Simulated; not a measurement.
# Ba2O6MnW, PBEsol: a self-consistent calculation at fixed positions

Program: an electronic-structure code (development build), plane waves with its own PAW datasets. The cell is a slab in vacuum. It was generated, and needn't be a real material.

## Input

Lengths are in Å, energies in eV and positions fractional. Keys for the starting density, mixing and convergence are left out.

```yaml
crystal:
  lattice:
    - [5.751773, 0.0, 0.0]
    - [2.849146, -4.870952, 0.0]
    - [0.0, 0.0, 20.70732999]
  atoms:
    - { symbol: Ba, position: [0.377455, 0.368181, 0.46386391], spin: 0.0 }
    - { symbol: Ba, position: [0.034697, 0.049785, 0.58670316], spin: 0.0 }
    - { symbol: O, position: [0.894172, 0.369257, 0.46965], spin: 0.0 }
    - { symbol: O, position: [0.563003, 0.537905, 0.58407886], spin: 0.0 }
    - { symbol: O, position: [0.514069, 0.070229, 0.58684125], spin: 0.0 }
    - { symbol: O, position: [0.86991, 0.881662, 0.4682316], spin: 0.0 }
    - { symbol: O, position: [0.360012, 0.874816, 0.47156004], spin: 0.0 }
    - { symbol: O, position: [0.001459, 0.568658, 0.58951734], spin: 0.0 }
    - { symbol: Mn, position: [0.04134, 0.045084, 0.41048267], spin: 4.5 }
    - { symbol: W, position: [0.710094, 0.697593, 0.52715906], spin: 1.0 }
kpoints:
  mp_grid: { grid: [4, 4, 1], shift: [0.0, 0.5, 0.0] }
magnetization:
  spin_polarized: true
scf:
  occupations: { method: fermi_dirac }
hamiltonian:
  pseudopotentials: { kind: paw }
  xc: pbesol
efield:
  axis: 3
  dipole_correction: true
basis:
  ecutwfc: 420
```

## Result

- Free energy: -29219.0951 eV per cell, -2921.9095 eV per atom (its zero depends on the PAW datasets)
- Energy extrapolated to zero smearing: -29219.0482 eV per cell
- Valence electrons: 85
- k-points at the start of the run: 8
- Spin: collinear
- Total spin moment of the cell: about 5.0 μB

Electrons near each atom are the smooth valence density's integral over a sphere (radii in Å: Ba 1.40, O 0.95, Mn 1.40, W 1.40). The spheres may overlap, only waves up to 11 Å⁻¹ are summed, and the values aren't ionic charges. The spin moments are the program's own, from other spheres that don't overlap.

| Atom | Electrons | Spin moment, μB |
|---|---|---|
| Ba 1 | 7.36 | 0.01 |
| Ba 2 | 7.35 | 0.00 |
| O 3 | 5.67 | 0.06 |
| O 4 | 5.59 | 0.00 |
| O 5 | 5.46 | -0.12 |
| O 6 | 5.63 | 0.07 |
| O 7 | 5.64 | 0.07 |
| O 8 | 5.56 | -0.01 |
| Mn 9 | 14.26 | 3.68 |
| W 10 | 12.79 | 0.03 |

Long-wave Fourier components of the smooth valence density, as the integral over the cell of the density times exp(-iG·r), in electrons:

| h k l | d, Å | Re | Im |
|---|---|---|---|
| 0 0 1 | 20.707 | -76.9 | 3.29 |
| 0 0 2 | 10.354 | 55.4 | -4.70 |
| 0 0 3 | 6.902 | -28.0 | 3.19 |
| 0 0 4 | 5.177 | 3.05 | 0.93 |
| 1 0 0 | 4.965 | 10.7 | 6.85 |
| 1 1 0 | 4.941 | 2.08 | -12.7 |
| 0 1 0 | 4.871 | 9.30 | 4.62 |
| 1 0 1 | 4.828 | -12.9 | -13.3 |
| 1 0 -1 | 4.828 | -4.36 | -0.73 |
| 1 1 1 | 4.806 | -2.22 | 4.12 |
| 1 1 -1 | 4.806 | 0.89 | 18.8 |
| 0 1 1 | 4.742 | -10.9 | -11.7 |
| 0 1 -1 | 4.742 | -3.95 | 1.50 |
| 1 0 2 | 4.477 | 10.8 | 18.2 |

This state isn't known to be the ground state.
